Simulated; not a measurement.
# S2Ba2Se6Y2, r2SCAN with spin-orbit coupling: a self-consistent calculation at fixed positions

Program: an electronic-structure code (development build), plane waves with its own PAW datasets. The cell is a known structure type with other elements put in, at an estimated volume. It was generated, and needn't be a real material.

## Input

Lengths are in Å, energies in eV and positions fractional. Keys for the starting density, mixing and convergence are left out.

```yaml
crystal:
  lattice:
    - [4.233965, 0.0, 0.0]
    - [2.116982, -7.073925, 0.0]
    - [0.0, 0.0, -10.858614]
  atoms:
    - { symbol: S, position: [0.4673, 0.0654, 0.75] }
    - { symbol: S, position: [0.5327, 0.9346, 0.25] }
    - { symbol: Ba, position: [0.74997, 0.50006, 0.75] }
    - { symbol: Ba, position: [0.25003, 0.49994, 0.25] }
    - { symbol: Se, position: [0.3622, 0.2756, 0.94085] }
    - { symbol: Se, position: [0.6378, 0.7244, 0.44085] }
    - { symbol: Se, position: [0.6378, 0.7244, 0.05915] }
    - { symbol: Se, position: [0.3622, 0.2756, 0.55915] }
    - { symbol: "Y", position: [0.0, 0.0, 0.0] }
    - { symbol: "Y", position: [0.0, 0.0, 0.5] }
    - { symbol: Se, position: [0.07094, 0.85812, 0.75] }
    - { symbol: Se, position: [0.92906, 0.14188, 0.25] }
kpoints:
  mp_grid: { grid: [5, 3, 2], shift: [0.0, 0.5, 0.5] }
magnetization:
  noncollinear: true
  spin_orbit: true
scf:
  occupations: { method: gaussian, width: 0.0812 }
hamiltonian:
  pseudopotentials: { kind: paw_fr }
  xc: r2scan
basis:
  ecutwfc: 500
```

## Result

- Free energy: -54285.8793 eV per cell, -4523.8233 eV per atom (its zero depends on the PAW datasets)
- Energy extrapolated to zero smearing: -54285.8593 eV per cell
- Valence electrons: 150
- k-points at the start of the run: 8
- Spin: spinor wavefunctions, with every site's spin moment under 0.01 μB

Electrons near each atom are the smooth valence density's integral over a sphere (radii in Å: S 1.32, Ba 1.40, Se 1.40, Y 1.40). The spheres may overlap, only waves up to 11 Å⁻¹ are summed, and the values aren't ionic charges.

| Atom | Electrons |
|---|---|
| S 1 | 5.24 |
| S 2 | 5.24 |
| Ba 3 | 7.33 |
| Ba 4 | 7.33 |
| Se 5 | 15.08 |
| Se 6 | 15.08 |
| Se 7 | 15.08 |
| Se 8 | 15.08 |
| Y 9 | 8.69 |
| Y 10 | 8.69 |
| Se 11 | 15.12 |
| Se 12 | 15.12 |

Long-wave Fourier components of the smooth valence density, as its integral over the cell times exp(-iG·r), in electrons:

| h k l | d, Å | Re | Im |
|---|---|---|---|
| 0 1 0 | 7.074 | 21.2 | 0.00 |
| 0 1 1 | 5.927 | 2.09 | 0.00 |
| 0 1 -1 | 5.927 | -2.09 | 0.00 |
| 0 0 2 | 5.429 | 7.11 | 0.00 |
| 0 1 2 | 4.307 | -4.60 | 0.00 |
| 0 1 -2 | 4.307 | -4.60 | 0.00 |
| 1 0 0 | 4.056 | -3.88 | 0.00 |
| 1 1 0 | 4.056 | -3.88 | 0.00 |
| 1 0 1 | 3.800 | 16.3 | 0.00 |
| 1 0 -1 | 3.800 | -16.3 | 0.00 |
| 1 1 1 | 3.800 | -16.3 | 0.00 |
| 1 1 -1 | 3.800 | 16.3 | 0.00 |
| 0 2 0 | 3.537 | -25.3 | 0.00 |
| 0 2 1 | 3.363 | -23.8 | 0.00 |

A later search on this cell and these settings reached a state 9.1 meV per atom lower, so the state above isn't the ground state.
